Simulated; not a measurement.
# OH2, r2SCAN: a self-consistent calculation at fixed positions

Program: an electronic-structure code (development build), plane waves with its own PAW datasets. The system is an isolated atom, molecule or cluster in a periodic box.

## Input

Lengths are in Å, energies in eV and positions fractional. Keys for the starting density, mixing and convergence are left out.

```yaml
crystal:
  lattice:
    - [11.223677, 0.0, 0.0]
    - [0.0, 12.392878, 0.0]
    - [0.0, 0.0, 11.552203]
  atoms:
    - { symbol: O, position: [0.497537696, 0.498483118, 0.529703364] }
    - { symbol: H, position: [0.515937411, 0.561606105, 0.473677338] }
    - { symbol: H, position: [0.484062589, 0.438393895, 0.470296636] }
kpoints:
  mp_grid: { grid: [1, 1, 1], shift: [0.0, 0.0, 0.0] }
magnetization:
  spin_polarized: true
scf:
  occupations: { method: fermi_dirac }
hamiltonian:
  pseudopotentials: { kind: paw }
  xc: r2scan
total_charge: 1
basis:
  ecutwfc: 500
```

## Result

- Free energy: -589.6071 eV per cell, -196.5357 eV per atom (its zero depends on the PAW datasets)
- Energy extrapolated to zero smearing: -589.6071 eV per cell
- Valence electrons: 7
- k-points at the start of the run: 1
- Spin: collinear
- Total spin moment of the cell: about 1.0 μB

Electrons near each atom are the smooth valence density's integral over a sphere (radii in Å: O 0.95, H 0.66). The spheres may overlap, only waves up to 11 Å⁻¹ are summed, and the values aren't ionic charges. The spin moments are the program's own, from other spheres that don't overlap.

| Atom | Electrons | Spin moment, μB |
|---|---|---|
| O 1 | 5.52 | 0.39 |
| H 2 | 0.84 | -0.01 |
| H 3 | 0.86 | -0.01 |

Long-wave Fourier components of the smooth valence density, as its integral over the cell times exp(-iG·r), in electrons:

| h k l | d, Å | Re | Im |
|---|---|---|---|
| 0 1 0 | 12.393 | -6.80 | -0.06 |
| 0 0 1 | 11.552 | -6.73 | 0.89 |
| 1 0 0 | 11.224 | -6.84 | -0.09 |
| 0 1 1 | 8.450 | 6.54 | -0.83 |
| 0 1 -1 | 8.450 | 6.52 | 0.94 |
| 1 1 0 | 8.319 | 6.60 | 0.14 |
| 1 -1 0 | 8.319 | 6.68 | 0.03 |
| 1 0 1 | 8.050 | 6.59 | -0.79 |
| 1 0 -1 | 8.050 | 6.56 | 0.96 |
| 1 1 1 | 6.751 | -6.37 | 0.73 |
| 1 1 -1 | 6.751 | -6.32 | -1.00 |
| 1 -1 1 | 6.751 | -6.43 | 0.83 |
| 1 -1 -1 | 6.751 | -6.41 | -0.89 |
| 0 2 0 | 6.196 | 6.23 | 0.10 |

This state isn't known to be the ground state.
